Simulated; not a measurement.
# HoFe2B2, r2SCAN: a self-consistent calculation at fixed positions

Program: an electronic-structure code (development build), plane waves with its own PAW datasets. The cell is a known structure type with other elements put in, then strained and with its atoms displaced. It was generated, and needn't be a real material.

## Input

Lengths are in Å, energies in eV and positions fractional. Keys for the starting density, mixing and convergence are left out.

```yaml
crystal:
  lattice:
    - [0.001873, 3.508482, -0.029711]
    - [3.562971, 0.001873, -0.008728]
    - [1.79407, 1.794829, -4.703064]
  atoms:
    - { symbol: Ho, position: [0.934211, 0.988392, 0.039193] }
    - { symbol: Fe, position: [0.716989, 0.24, 0.533791] }
    - { symbol: Fe, position: [0.252346, 0.68155, 0.499737] }
    - { symbol: B, position: [0.3252, 0.390206, 0.233417] }
    - { symbol: B, position: [0.529843, 0.591585, 0.789432] }
kpoints:
  mp_grid: { grid: [6, 5, 4], shift: [0.5, 0.5, 0.0] }
magnetization:
  spin_polarized: false
scf:
  occupations: { method: fermi_dirac, width: 0.0122 }
  lower_state_search: standard
hamiltonian:
  pseudopotentials: { kind: paw }
  xc: r2scan
basis:
  ecutwfc: 500
```

## Result

- Free energy: -20612.3137 eV per cell, -4122.4627 eV per atom (its zero depends on the PAW datasets)
- Energy extrapolated to zero smearing: -20612.3081 eV per cell
- Valence electrons: 59
- k-points at the start of the run: 60
- Spin: not polarised

Electrons near each atom are the smooth valence density's integral over a sphere (radii in Å: Ho 1.40, Fe 1.40, B 1.15). The spheres may overlap, only waves up to 11 Å⁻¹ are summed, and the values aren't ionic charges.

| Atom | Electrons |
|---|---|
| Ho 1 | 19.12 |
| Fe 2 | 16.26 |
| Fe 3 | 16.37 |
| B 4 | 2.92 |
| B 5 | 2.88 |

Long-wave Fourier components of the smooth valence density, as its integral over the cell times exp(-iG·r), in electrons:

| h k l | d, Å | Re | Im |
|---|---|---|---|
| 0 0 1 | 4.683 | -9.99 | -1.35 |
| 0 1 1 | 3.336 | 18.9 | -1.49 |
| 0 1 0 | 3.325 | 7.54 | -0.18 |
| 1 0 1 | 3.304 | 12.2 | 1.52 |
| 1 0 0 | 3.267 | 8.19 | 4.37 |
| 1 1 1 | 2.501 | -6.31 | -1.06 |
| 1 -1 0 | 2.498 | -6.38 | 7.66 |
| 0 1 2 | 2.354 | 3.55 | -4.89 |
| 1 0 2 | 2.352 | 13.9 | -0.79 |
| 0 1 -1 | 2.342 | 12.6 | 4.05 |
| 0 0 2 | 2.342 | 26.5 | -8.91 |
| 1 0 -1 | 2.313 | 13.3 | 7.88 |
| 1 1 2 | 2.220 | 28.0 | 2.29 |
| 1 -1 1 | 2.212 | 28.1 | -3.54 |

This state isn't known to be the ground state.
